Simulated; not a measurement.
# Cu4S2, r2SCAN: a self-consistent calculation at fixed positions

Program: an electronic-structure code (development build), plane waves with its own PAW datasets. The cell is a known structure type with other elements put in, at an estimated volume. It was generated, and needn't be a real material.

## Input

Lengths are in Å, energies in eV and positions fractional. Keys for the starting density, mixing and convergence are left out.

```yaml
crystal:
  lattice:
    - [3.89313754, 0.0, 0.0]
    - [0.0, 6.35879108, 0.0]
    - [-1.29742491, 0.0, 7.34176145]
  atoms:
    - { symbol: Cu, position: [0.5, 0.0, 0.5] }
    - { symbol: Cu, position: [0.5, 0.5, 0.5] }
    - { symbol: S, position: [0.25, 0.25, 0.25] }
    - { symbol: S, position: [0.75, 0.75, 0.75] }
    - { symbol: Cu, position: [0.875, 0.375, 0.875] }
    - { symbol: Cu, position: [0.125, 0.875, 0.125] }
kpoints:
  mp_grid: { grid: [5, 3, 3], shift: [0.5, 0.5, 0.0] }
magnetization:
  spin_polarized: false
scf:
  occupations: { method: fermi_dirac }
  lower_state_search: "off"
hamiltonian:
  pseudopotentials: { kind: paw }
  xc: r2scan
basis:
  ecutwfc: 500
```

## Result

- Free energy: -28330.6746 eV per cell, -4721.7791 eV per atom (its zero depends on the PAW datasets)
- Energy extrapolated to zero smearing: -28330.6450 eV per cell
- Valence electrons: 88
- k-points at the start of the run: 16
- Spin: not polarised

Electrons near each atom are the smooth valence density's integral over a sphere (radii in Å: Cu 1.40, S 1.32). The spheres may overlap, only waves up to 11 Å⁻¹ are summed, and the values aren't ionic charges.

| Atom | Electrons |
|---|---|
| Cu 1 | 18.01 |
| Cu 2 | 18.01 |
| S 3 | 5.11 |
| S 4 | 5.11 |
| Cu 5 | 17.86 |
| Cu 6 | 17.86 |

Long-wave Fourier components of the smooth valence density, as the integral over the cell of the density times exp(-iG·r), in electrons:

| h k l | d, Å | Re | Im |
|---|---|---|---|
| 0 0 1 | 7.342 | -10.6 | 0.00 |
| 0 1 1 | 4.807 | 7.82 | -16.9 |
| 0 1 -1 | 4.807 | -7.82 | 16.9 |
| 1 0 0 | 3.834 | -9.39 | 0.00 |
| 0 0 2 | 3.671 | 24.3 | 0.00 |
| 1 0 -1 | 3.671 | 69.5 | 0.00 |
| 1 1 0 | 3.283 | 9.22 | -15.2 |
| 1 -1 0 | 3.283 | -9.22 | -15.2 |
| 0 2 0 | 3.179 | 24.2 | 29.9 |
| 0 1 2 | 3.179 | 21.0 | -21.1 |
| 0 1 -2 | 3.179 | -21.0 | 21.1 |
| 1 0 1 | 3.179 | 24.1 | 0.00 |
| 0 2 1 | 2.918 | -28.6 | 20.3 |
| 0 2 -1 | 2.918 | -28.6 | 20.3 |

This state isn't known to be the ground state.
